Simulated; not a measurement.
# Ca2Al2F8O4, r2SCAN: a self-consistent calculation at fixed positions

Program: an electronic-structure code (development build), plane waves with its own PAW datasets. The cell is disordered. It was generated, and needn't be a real material.

## Input

Lengths are in Å, energies in eV and positions fractional. Keys for the starting density, mixing and convergence are left out.

```yaml
crystal:
  lattice:
    - [6.102545, -0.839274, 1.188762]
    - [0.310008, 5.401068, -0.131026]
    - [0.42448, -1.333743, 7.214295]
  atoms:
    - { symbol: Ca, position: [0.369261, 0.378808, 0.345587] }
    - { symbol: Ca, position: [0.714184, 0.604908, 0.908424] }
    - { symbol: Al, position: [0.233621, 0.076898, 0.952261] }
    - { symbol: Al, position: [0.083541, 0.905093, 0.606313] }
    - { symbol: F, position: [0.831599, 0.505858, 0.281005] }
    - { symbol: F, position: [0.911431, 0.438181, 0.512086] }
    - { symbol: F, position: [0.70802, 0.023259, 0.209917] }
    - { symbol: F, position: [0.256664, 0.624031, 0.944719] }
    - { symbol: F, position: [0.27045, 0.851428, 0.267798] }
    - { symbol: F, position: [0.370092, 0.360403, 0.727984] }
    - { symbol: F, position: [0.367038, 0.716441, 0.695468] }
    - { symbol: F, position: [0.666827, 0.650884, 0.545784] }
    - { symbol: O, position: [0.009301, 0.78225, 0.154254] }
    - { symbol: O, position: [0.843286, 0.131635, 0.959037] }
    - { symbol: O, position: [0.70742, 0.087978, 0.706416] }
    - { symbol: O, position: [0.814664, 0.934176, 0.419094] }
kpoints:
  mp_grid: { grid: [3, 4, 3], shift: [0.5, 0.5, 0.5] }
magnetization:
  spin_polarized: false
scf:
  occupations: { method: fermi_dirac, width: 0.0994 }
  lower_state_search: "off"
hamiltonian:
  pseudopotentials: { kind: paw }
  xc: r2scan
basis:
  ecutwfc: 500
```

## Result

- Free energy: -13450.7342 eV per cell, -840.6709 eV per atom (its zero depends on the PAW datasets)
- Energy extrapolated to zero smearing: -13450.5442 eV per cell
- Valence electrons: 106
- k-points at the start of the run: 18
- Spin: not polarised

Electrons near each atom are the smooth valence density's integral over a sphere (radii in Å: Ca 1.40, Al 1.40, F 0.96, O 0.95). The spheres may overlap, only waves up to 11 Å⁻¹ are summed, and the values aren't ionic charges.

| Atom | Electrons |
|---|---|
| Ca 1 | 8.13 |
| Ca 2 | 8.12 |
| Al 3 | 1.43 |
| Al 4 | 1.38 |
| F 5 | 6.54 |
| F 6 | 6.60 |
| F 7 | 6.54 |
| F 8 | 6.60 |
| F 9 | 6.63 |
| F 10 | 6.63 |
| F 11 | 6.62 |
| F 12 | 6.54 |
| O 13 | 5.21 |
| O 14 | 5.29 |
| O 15 | 5.25 |
| O 16 | 5.16 |

Long-wave Fourier components of the smooth valence density, as its integral over the cell times exp(-iG·r), in electrons:

| h k l | d, Å | Re | Im |
|---|---|---|---|
| 0 0 1 | 6.958 | -5.53 | -3.11 |
| 1 0 0 | 6.044 | -2.43 | 12.8 |
| 0 1 0 | 5.298 | -10.7 | 13.2 |
| 1 0 1 | 5.281 | 6.69 | -16.2 |
| 0 1 -1 | 4.656 | 2.85 | 10.7 |
| 1 -1 1 | 4.102 | -17.0 | 5.80 |
| 1 0 -1 | 4.076 | 0.60 | 6.99 |
| 1 -1 0 | 4.045 | -0.18 | 6.08 |
| 1 1 0 | 3.925 | 8.62 | 8.37 |
| 0 1 1 | 3.880 | 8.55 | -4.90 |
| 0 0 2 | 3.479 | -9.58 | 5.60 |
| 1 1 1 | 3.460 | 13.7 | 10.4 |
| 1 0 2 | 3.417 | 12.8 | 11.1 |
| 1 1 -1 | 3.379 | 6.38 | 1.45 |

This state isn't known to be the ground state.
